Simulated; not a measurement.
# Al2Si2Mg, RPBE: a self-consistent calculation at fixed positions

Program: an electronic-structure code (development build), plane waves with its own PAW datasets. The cell is a known structure type with other elements put in, at an estimated volume. It was generated, and needn't be a real material.

## Input

Lengths are in Å, energies in eV and positions fractional. Keys for the starting density, mixing and convergence are left out.

```yaml
crystal:
  lattice:
    - [3.727708, 0.0, 0.0]
    - [-1.863854, 3.228292, 0.0]
    - [0.0, 0.0, 6.421106]
  atoms:
    - { symbol: Al, position: [0.33333, 0.66667, 0.3773] }
    - { symbol: Al, position: [0.66667, 0.33333, 0.6227] }
    - { symbol: Si, position: [0.33333, 0.66667, 0.7346] }
    - { symbol: Si, position: [0.66667, 0.33333, 0.2654] }
    - { symbol: Mg, position: [0.0, 0.0, 0.0] }
kpoints:
  mp_grid: { grid: [6, 6, 3], shift: [0.0, 0.0, 0.0] }
magnetization:
  spin_polarized: false
scf:
  occupations: { method: gaussian, width: 0.0698 }
  lower_state_search: "off"
hamiltonian:
  pseudopotentials: { kind: paw }
  xc: rpbe
basis:
  ecutwfc: 420
```

## Result

- Free energy: -4283.0367 eV per cell, -856.6073 eV per atom (its zero depends on the PAW datasets)
- Energy extrapolated to zero smearing: -4283.0346 eV per cell
- Valence electrons: 24
- k-points at the start of the run: 17
- Spin: not polarised

Electrons near each atom are the smooth valence density's integral over a sphere (radii in Å: Al 1.40, Si 1.40, Mg 1.40). The spheres may overlap, only waves up to 11 Å⁻¹ are summed, and the values aren't ionic charges.

| Atom | Electrons |
|---|---|
| Al 1 | 2.88 |
| Al 2 | 2.88 |
| Si 3 | 3.98 |
| Si 4 | 3.98 |
| Mg 5 | 8.98 |

Long-wave Fourier components of the smooth valence density, as its integral over the cell times exp(-iG·r), in electrons:

| h k l | d, Å | Re | Im |
|---|---|---|---|
| 0 0 1 | 6.421 | 5.33 | 0.00 |
| 0 1 0 | 3.228 | 5.14 | 0.00 |
| 1 0 0 | 3.228 | 5.14 | 0.00 |
| 1 -1 0 | 3.228 | 5.14 | 0.00 |
| 0 0 2 | 3.211 | 4.55 | 0.00 |
| 0 1 1 | 2.884 | 6.14 | 0.00 |
| 0 1 -1 | 2.884 | 8.65 | 0.00 |
| 1 0 1 | 2.884 | 8.65 | 0.00 |
| 1 0 -1 | 2.884 | 6.14 | 0.00 |
| 1 -1 1 | 2.884 | 6.14 | 0.00 |
| 1 -1 -1 | 2.884 | 8.65 | 0.00 |
| 0 1 2 | 2.276 | 6.65 | 0.00 |
| 0 1 -2 | 2.276 | 6.25 | 0.00 |
| 1 0 2 | 2.276 | 6.25 | 0.00 |

This state isn't known to be the ground state.
